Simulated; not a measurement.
# Cd2InGd, PBE0: a self-consistent calculation at fixed positions

Program: an electronic-structure code (development build), plane waves with its own PAW datasets. The cell is a known structure type with other elements put in, then strained and with its atoms displaced. It was generated, and needn't be a real material.

## Input

Lengths are in Å, energies in eV and positions fractional. Keys for the starting density, mixing and convergence are left out.

```yaml
crystal:
  lattice:
    - [0.032201, 3.503354, 3.487061]
    - [3.554558, -0.013159, 3.532421]
    - [3.552105, 3.546261, -0.010706]
  atoms:
    - { symbol: Cd, position: [0.246235, 0.249382, 0.25004] }
    - { symbol: Cd, position: [0.742207, 0.739783, 0.751551] }
    - { symbol: In, position: [0.018216, 0.987094, 0.005129] }
    - { symbol: Gd, position: [0.508418, 0.473702, 0.511761], spin: 7.0 }
kpoints:
  mp_grid: { grid: [5, 5, 5], shift: [0, 0, 0] }
magnetization:
  spin_polarized: true
scf:
  occupations: { method: cold, width: 0.1858 }
hamiltonian:
  pseudopotentials: { kind: paw }
  xc: pbe0
basis:
  ecutwfc: 420
```

## Result

- Free energy: -31449.9922 eV per cell, -7862.4980 eV per atom (its zero depends on the PAW datasets)
- Energy extrapolated to zero smearing: -31449.9918 eV per cell
- Valence electrons: 71
- k-points at the start of the run: 63
- Spin: collinear
- Total spin moment of the cell: about 7.0 μB

Electrons near each atom are the smooth valence density's integral over a sphere (radii in Å: Cd 1.40, In 1.40, Gd 1.40). The spheres may overlap, only waves up to 11 Å⁻¹ are summed, and the values aren't ionic charges. The spin moments are the program's own, from other spheres that don't overlap.

| Atom | Electrons | Spin moment, μB |
|---|---|---|
| Cd 1 | 18.92 | -0.02 |
| Cd 2 | 18.92 | -0.02 |
| In 3 | 11.49 | -0.03 |
| Gd 4 | 15.74 | 7.06 |

Long-wave Fourier components of the smooth valence density, as its integral over the cell times exp(-iG·r), in electrons:

| h k l | d, Å | Re | Im |
|---|---|---|---|
| 0 1 0 | 4.097 | -4.24 | -1.40 |
| 0 0 1 | 4.093 | -3.24 | 0.66 |
| 1 1 1 | 4.077 | -2.22 | -1.03 |
| 1 0 0 | 4.027 | -3.82 | -0.40 |
| 0 1 1 | 3.537 | -9.43 | 0.63 |
| 1 0 1 | 3.531 | -9.57 | -3.68 |
| 1 1 0 | 3.515 | -9.37 | -1.05 |
| 0 1 -1 | 2.511 | 38.1 | 3.68 |
| 1 1 2 | 2.510 | 38.3 | 0.49 |
| 1 2 1 | 2.506 | 38.0 | 4.16 |
| 1 -1 0 | 2.488 | 37.7 | -3.01 |
| 1 0 -1 | 2.481 | 37.9 | 0.63 |
| 2 1 1 | 2.471 | 37.6 | 1.11 |
| 1 0 2 | 2.141 | -1.88 | 0.51 |

This state isn't known to be the ground state.
